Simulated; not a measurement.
# La3Os2F10, a composed functional: a self-consistent calculation at fixed positions

Program: an electronic-structure code (development build), plane waves with its own PAW datasets. The cell is a known structure type with other elements put in, then strained and with its atoms displaced. It was generated, and needn't be a real material.

## Input

Lengths are in Å, energies in eV and positions fractional. Keys for the starting density, mixing and convergence are left out.

```yaml
crystal:
  lattice:
    - [4.096913, 4.384142, 0.047094]
    - [4.137995, -4.424955, 0.115761]
    - [3.022245, 0.038482, -6.559571]
  atoms:
    - { symbol: La, position: [0.492281, 0.507189, 0.017763] }
    - { symbol: La, position: [0.195136, 0.756696, 0.5326] }
    - { symbol: La, position: [0.747108, 0.242529, 0.511067] }
    - { symbol: Os, position: [0.120099, 0.161599, 0.833883] }
    - { symbol: Os, position: [0.873255, 0.87579, 0.190802] }
    - { symbol: F, position: [0.888659, 0.850371, 0.907393] }
    - { symbol: F, position: [0.104235, 0.222303, 0.08062] }
    - { symbol: F, position: [0.397098, 0.909509, 0.787139] }
    - { symbol: F, position: [0.088434, 0.581481, 0.239009] }
    - { symbol: F, position: [0.601777, 0.104997, 0.230247] }
    - { symbol: F, position: [0.918444, 0.386644, 0.744704] }
    - { symbol: F, position: [0.411209, 0.389288, 0.75399] }
    - { symbol: F, position: [0.61547, 0.606713, 0.267416] }
    - { symbol: F, position: [0.182217, 0.14067, 0.50687] }
    - { symbol: F, position: [0.807145, 0.834005, 0.479725] }
kpoints:
  mp_grid: { grid: [3, 3, 3], shift: [0.0, 0.5, 0.5] }
magnetization:
  spin_polarized: false
scf:
  occupations: { method: cold, width: 0.0371 }
  lower_state_search: "off"
hamiltonian:
  pseudopotentials: { kind: paw }
  xc: { exchange: pbe, correlation: pbe }
basis:
  ecutwfc: 420
```

## Result

- Free energy: -49604.5383 eV per cell, -3306.9692 eV per atom (its zero depends on the PAW datasets)
- Energy extrapolated to zero smearing: -49604.5371 eV per cell
- Valence electrons: 135
- k-points at the start of the run: 14
- Spin: not polarised

Electrons near each atom are the smooth valence density's integral over a sphere (radii in Å: La 1.40, Os 1.40, F 0.96). The spheres may overlap, only waves up to 11 Å⁻¹ are summed, and the values aren't ionic charges.

| Atom | Electrons |
|---|---|
| La 1 | 8.14 |
| La 2 | 8.17 |
| La 3 | 8.12 |
| Os 4 | 15.26 |
| Os 5 | 15.05 |
| F 6 | 6.74 |
| F 7 | 6.79 |
| F 8 | 6.66 |
| F 9 | 6.67 |
| F 10 | 6.67 |
| F 11 | 6.76 |
| F 12 | 6.77 |
| F 13 | 6.76 |
| F 14 | 6.70 |
| F 15 | 6.77 |

Long-wave Fourier components of the smooth valence density, as its integral over the cell times exp(-iG·r), in electrons:

| h k l | d, Å | Re | Im |
|---|---|---|---|
| 0 0 1 | 6.617 | 4.04 | 0.14 |
| 0 1 0 | 5.774 | 12.1 | -3.85 |
| 1 0 0 | 5.688 | 19.5 | 1.37 |
| 1 0 1 | 5.187 | 23.5 | -2.79 |
| 0 1 1 | 5.176 | 18.0 | -2.79 |
| 1 -1 0 | 4.404 | 28.0 | 3.42 |
| 1 1 1 | 4.049 | 22.0 | -0.03 |
| 0 1 -1 | 3.826 | -18.7 | -3.51 |
| 1 1 0 | 3.773 | -1.26 | 1.80 |
| 1 0 -1 | 3.771 | -17.6 | -3.22 |
| 1 -1 1 | 3.693 | 20.0 | 4.36 |
| 1 -1 -1 | 3.640 | 17.7 | 8.70 |
| 1 0 2 | 3.350 | 7.29 | -3.22 |
| 0 1 2 | 3.327 | 5.66 | 4.09 |

This state isn't known to be the ground state.
